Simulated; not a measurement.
# Se4Cm2, HSE06: a self-consistent calculation at fixed positions

Program: an electronic-structure code (development build), plane waves with its own PAW datasets. The cell is strained, with displaced atoms. It was generated, and needn't be a real material.

## Input

Lengths are in Å, energies in eV and positions fractional. Keys for the starting density, mixing and convergence are left out.

```yaml
crystal:
  lattice:
    - [3.883252, 0.000134, -0.105171]
    - [0.000134, 4.10275, 0.035807]
    - [-0.214887, 0.073162, 8.713322]
  atoms:
    - { symbol: Se, position: [0.928679, 0.994928, 0.006346] }
    - { symbol: Se, position: [0.521648, 0.483717, 0.998022] }
    - { symbol: Se, position: [0.5078, 0.99276, 0.635211] }
    - { symbol: Se, position: [0.072608, 0.471136, 0.371457] }
    - { symbol: Cm, position: [0.469078, 0.97054, 0.277153], spin: 7.0 }
    - { symbol: Cm, position: [0.96459, 0.456338, 0.736078], spin: 7.0 }
kpoints:
  mp_grid: { grid: [3, 3, 1], shift: [0, 0, 0] }
magnetization:
  spin_polarized: true
scf:
  occupations: { method: fermi_dirac }
hamiltonian:
  pseudopotentials: { kind: paw }
  xc: hse06
basis:
  ecutwfc: 420
```

## Result

The hybrid ran on the mesh above. Its free energy and density were then corrected to a 5×5×2 mesh, by adding the change that a PBE run showed between the two meshes.

- Free energy: -54275.0452 eV per cell, -9045.8409 eV per atom (its zero depends on the PAW datasets)
- Valence electrons: 100
- k-points at the start of the run: 5
- Spin: collinear
- Total spin moment of the cell: about 14.1 μB

Electrons near each atom are the smooth valence density's integral over a sphere (radii in Å: Se 1.40, Cm 1.40). The spheres may overlap, only waves up to 11 Å⁻¹ are summed, and the values aren't ionic charges. The spin moments are the program's own, from other spheres that don't overlap.

| Atom | Electrons | Spin moment, μB |
|---|---|---|
| Se 1 | 15.09 | -0.03 |
| Se 2 | 15.11 | -0.03 |
| Se 3 | 15.21 | -0.05 |
| Se 4 | 15.24 | -0.05 |
| Cm 5 | 15.35 | 6.71 |
| Cm 6 | 15.31 | 6.72 |

Long-wave Fourier components of the smooth valence density, as its integral over the cell times exp(-iG·r), in electrons:

| h k l | d, Å | Re | Im |
|---|---|---|---|
| 0 0 1 | 8.703 | 5.55 | 0.19 |
| 0 0 2 | 4.352 | -0.78 | 1.44 |
| 0 1 0 | 4.102 | 0.51 | -3.72 |
| 1 0 0 | 3.880 | -2.46 | 2.45 |
| 0 1 1 | 3.736 | 2.54 | -4.50 |
| 0 1 -1 | 3.687 | -3.83 | 4.84 |
| 1 0 -1 | 3.614 | 9.13 | 6.17 |
| 1 0 1 | 3.477 | -8.29 | 13.9 |
| 0 1 2 | 3.011 | 0.80 | -17.9 |
| 1 0 -2 | 2.973 | -7.06 | -8.89 |
| 0 1 -2 | 2.960 | -2.15 | 18.1 |
| 0 0 3 | 2.901 | 44.8 | -2.78 |
| 1 0 2 | 2.824 | 6.09 | 20.0 |
| 1 1 0 | 2.820 | -17.0 | -0.19 |

This state isn't known to be the ground state. An open f shell has many self-consistent states, and a run often ends in a higher one.
